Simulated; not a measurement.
# ErMn2Si2, PBE: a self-consistent calculation at fixed positions

Program: an electronic-structure code (development build), plane waves with its own PAW datasets. The cell is a known structure type with other elements put in, then strained and with its atoms displaced. It was generated, and needn't be a real material.

## Input

Lengths are in Å, energies in eV and positions fractional. Keys for the starting density, mixing and convergence are left out.

```yaml
crystal:
  lattice:
    - [0.039224, 3.943326, 0.017178]
    - [3.997292, 0.039224, 0.055662]
    - [1.945233, 1.968739, -5.167512]
  atoms:
    - { symbol: Er, position: [0.075771, 0.027496, 0.948678] }
    - { symbol: Mn, position: [0.686291, 0.189029, 0.51677] }
    - { symbol: Mn, position: [0.256495, 0.707934, 0.526938] }
    - { symbol: Si, position: [0.458983, 0.409223, 0.194855] }
    - { symbol: Si, position: [0.70594, 0.651228, 0.711515] }
kpoints:
  mp_grid: { grid: [5, 5, 4], shift: [0.5, 0.5, 0.5] }
magnetization:
  spin_polarized: false
scf:
  occupations: { method: fermi_dirac }
  lower_state_search: "off"
hamiltonian:
  pseudopotentials: { kind: paw }
  xc: pbe
basis:
  ecutwfc: 420
```

## Result

- Free energy: -21155.6848 eV per cell, -4231.1370 eV per atom (its zero depends on the PAW datasets)
- Energy extrapolated to zero smearing: -21155.3495 eV per cell
- Valence electrons: 60
- k-points at the start of the run: 50
- Spin: not polarised

Electrons near each atom are the smooth valence density's integral over a sphere (radii in Å: Er 1.40, Mn 1.40, Si 1.40). The spheres may overlap, only waves up to 11 Å⁻¹ are summed, and the values aren't ionic charges.

| Atom | Electrons |
|---|---|
| Er 1 | 20.06 |
| Mn 2 | 14.93 |
| Mn 3 | 14.93 |
| Si 4 | 3.44 |
| Si 5 | 4.29 |

Long-wave Fourier components of the smooth valence density, as the integral over the cell of the density times exp(-iG·r), in electrons:

| h k l | d, Å | Re | Im |
|---|---|---|---|
| 0 0 1 | 5.202 | -8.08 | 9.67 |
| 0 1 0 | 3.765 | 15.1 | -1.87 |
| 1 0 0 | 3.697 | 7.38 | -7.18 |
| 0 1 1 | 3.696 | 11.6 | 1.76 |
| 1 0 1 | 3.677 | 19.5 | -1.70 |
| 1 1 1 | 2.834 | -2.92 | -12.2 |
| 1 -1 0 | 2.779 | -4.61 | -1.90 |
| 0 1 -1 | 2.656 | 12.1 | -7.07 |
| 1 0 -1 | 2.615 | 13.2 | -9.03 |
| 0 0 2 | 2.601 | 27.4 | 1.93 |
| 1 0 2 | 2.593 | 8.44 | 2.70 |
| 0 1 2 | 2.584 | 14.7 | 6.34 |
| 1 1 0 | 2.516 | 25.6 | 0.88 |
| 1 -1 1 | 2.465 | 29.6 | -4.65 |

This state isn't known to be the ground state. Spin polarisation was switched off, and a magnetic state may lie much lower.
